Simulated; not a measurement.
# SiBaGaO, Hartree-Fock: a self-consistent calculation at fixed positions

Program: an electronic-structure code (development build), plane waves with its own PAW datasets. The cell is a known structure type with other elements put in, at an estimated volume. It was generated, and needn't be a real material.

## Input

Lengths are in Å, energies in eV and positions fractional. Keys for the starting density, mixing and convergence are left out.

```yaml
crystal:
  lattice:
    - [2.185041, 3.784602, 0.0]
    - [-2.185041, 3.784602, 0.0]
    - [0.0, 0.0, 5.232222]
  atoms:
    - { symbol: Si, position: [0.3333, 0.3334, 0.4437] }
    - { symbol: Ba, position: [0.0, 0.0, 0.0] }
    - { symbol: Ga, position: [0.6667, 0.6666, 0.5432] }
    - { symbol: O, position: [0.6667, 0.6666, 0.873] }
kpoints:
  mp_grid: { grid: [3, 3, 2], shift: [0, 0, 0] }
magnetization:
  spin_polarized: false
scf:
  occupations: { method: methfessel_paxton, width: 0.108 }
hamiltonian:
  pseudopotentials: { kind: paw }
  xc: hf
basis:
  ecutwfc: 420
```

## Result

The hybrid ran on the mesh above. Its free energy and density were then corrected to a 5×5×4 mesh, by adding the change that a PBE run showed between the two meshes.

- Free energy: -10810.1534 eV per cell, -2702.5384 eV per atom (its zero depends on the PAW datasets)
- Valence electrons: 33
- k-points at the start of the run: 8
- Spin: not polarised

Electrons near each atom are the smooth valence density's integral over a sphere (radii in Å: Si 1.40, Ba 1.40, Ga 1.40, O 0.95). The spheres may overlap, only waves up to 11 Å⁻¹ are summed, and the values aren't ionic charges.

| Atom | Electrons |
|---|---|
| Si 1 | 3.20 |
| Ba 2 | 7.34 |
| Ga 3 | 12.63 |
| O 4 | 5.90 |

Long-wave Fourier components of the smooth valence density, as its integral over the cell times exp(-iG·r), in electrons:

| h k l | d, Å | Re | Im |
|---|---|---|---|
| 0 0 1 | 5.232 | -2.69 | 6.07 |
| 0 1 0 | 3.785 | -3.76 | 11.7 |
| 1 0 0 | 3.785 | -3.76 | 11.7 |
| 1 1 0 | 3.785 | -3.76 | -11.7 |
| 0 1 1 | 3.067 | 1.47 | -6.55 |
| 0 1 -1 | 3.067 | 12.2 | -1.13 |
| 1 0 1 | 3.067 | 1.48 | -6.54 |
| 1 0 -1 | 3.067 | 12.2 | -1.12 |
| 1 1 1 | 3.067 | 12.2 | 1.12 |
| 1 1 -1 | 3.067 | 1.48 | 6.54 |
| 0 0 2 | 2.616 | 10.3 | 0.50 |
| 1 -1 0 | 2.185 | 12.4 | -0.01 |
| 1 2 0 | 2.185 | 12.4 | 0.01 |
| 2 1 0 | 2.185 | 12.4 | 0.00 |

This state isn't known to be the ground state.
